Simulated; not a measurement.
# Be4Pd4, a composed functional: a self-consistent calculation at fixed positions

Program: an electronic-structure code (development build), plane waves with its own PAW datasets. The cell is strained, with displaced atoms. It was generated, and needn't be a real material.

## Input

Lengths are in Å, energies in eV and positions fractional. Keys for the starting density, mixing and convergence are left out.

```yaml
crystal:
  lattice:
    - [2.871265, 0.017273, -2.881674]
    - [0.014984, 5.727507, -0.019562]
    - [2.861772, -0.002289, 2.872181]
  atoms:
    - { symbol: Be, position: [0.999294, 0.015519, 0.996103] }
    - { symbol: Be, position: [0.017448, 0.501501, 0.005039] }
    - { symbol: Be, position: [0.490035, 0.00436, 0.493991] }
    - { symbol: Be, position: [0.497783, 0.50068, 0.490867] }
    - { symbol: Pd, position: [0.020866, 0.259572, 0.498671] }
    - { symbol: Pd, position: [0.99275, 0.751285, 0.521263] }
    - { symbol: Pd, position: [0.503908, 0.247453, 0.990587] }
    - { symbol: Pd, position: [0.501124, 0.746363, 0.014777] }
kpoints:
  mp_grid: { grid: [3, 2, 3], shift: [0, 0, 0] }
magnetization:
  spin_polarized: false
scf:
  occupations: { method: fermi_dirac }
hamiltonian:
  pseudopotentials: { kind: paw }
  xc:
    exchange: pbe
    correlation: pbe
    exx: [{ coeff: 0.372, omega: 1.053 }, { coeff: 0.102 }]
basis:
  ecutwfc: 420
```

## Result

The hybrid ran on the mesh above. Its free energy and density were then corrected to a 5×3×5 mesh, by adding the change that a PBE run showed between the two meshes.

- Free energy: -28281.9504 eV per cell, -3535.2438 eV per atom (its zero depends on the PAW datasets)
- Valence electrons: 80
- k-points at the start of the run: 10
- Spin: not polarised

Electrons near each atom are the smooth valence density's integral over a sphere (radii in Å: Be 1.31, Pd 1.40). The spheres may overlap, only waves up to 11 Å⁻¹ are summed, and the values aren't ionic charges.

| Atom | Electrons |
|---|---|
| Be 1 | 1.97 |
| Be 2 | 2.01 |
| Be 3 | 1.97 |
| Be 4 | 2.01 |
| Pd 5 | 17.55 |
| Pd 6 | 17.51 |
| Pd 7 | 17.55 |
| Pd 8 | 17.51 |

Long-wave Fourier components of the smooth valence density, as its integral over the cell times exp(-iG·r), in electrons:

| h k l | d, Å | Re | Im |
|---|---|---|---|
| 0 1 0 | 5.727 | -0.94 | -0.12 |
| 1 0 0 | 4.068 | -0.14 | -0.96 |
| 0 0 1 | 4.054 | 0.04 | 1.18 |
| 1 1 0 | 3.330 | -2.58 | 0.23 |
| 0 1 -1 | 3.311 | 0.44 | -0.10 |
| 0 1 1 | 3.308 | 0.70 | 0.12 |
| 1 -1 0 | 3.303 | 1.44 | 0.08 |
| 1 0 -1 | 2.877 | -42.8 | -0.54 |
| 1 0 1 | 2.866 | -42.9 | 3.16 |
| 0 2 0 | 2.864 | -43.0 | 0.50 |
| 1 1 -1 | 2.578 | 5.55 | -0.01 |
| 1 1 1 | 2.569 | -0.43 | -0.08 |
| 1 -1 -1 | 2.564 | -4.36 | -0.03 |
| 1 -1 1 | 2.558 | 1.60 | 0.02 |

This state isn't known to be the ground state.
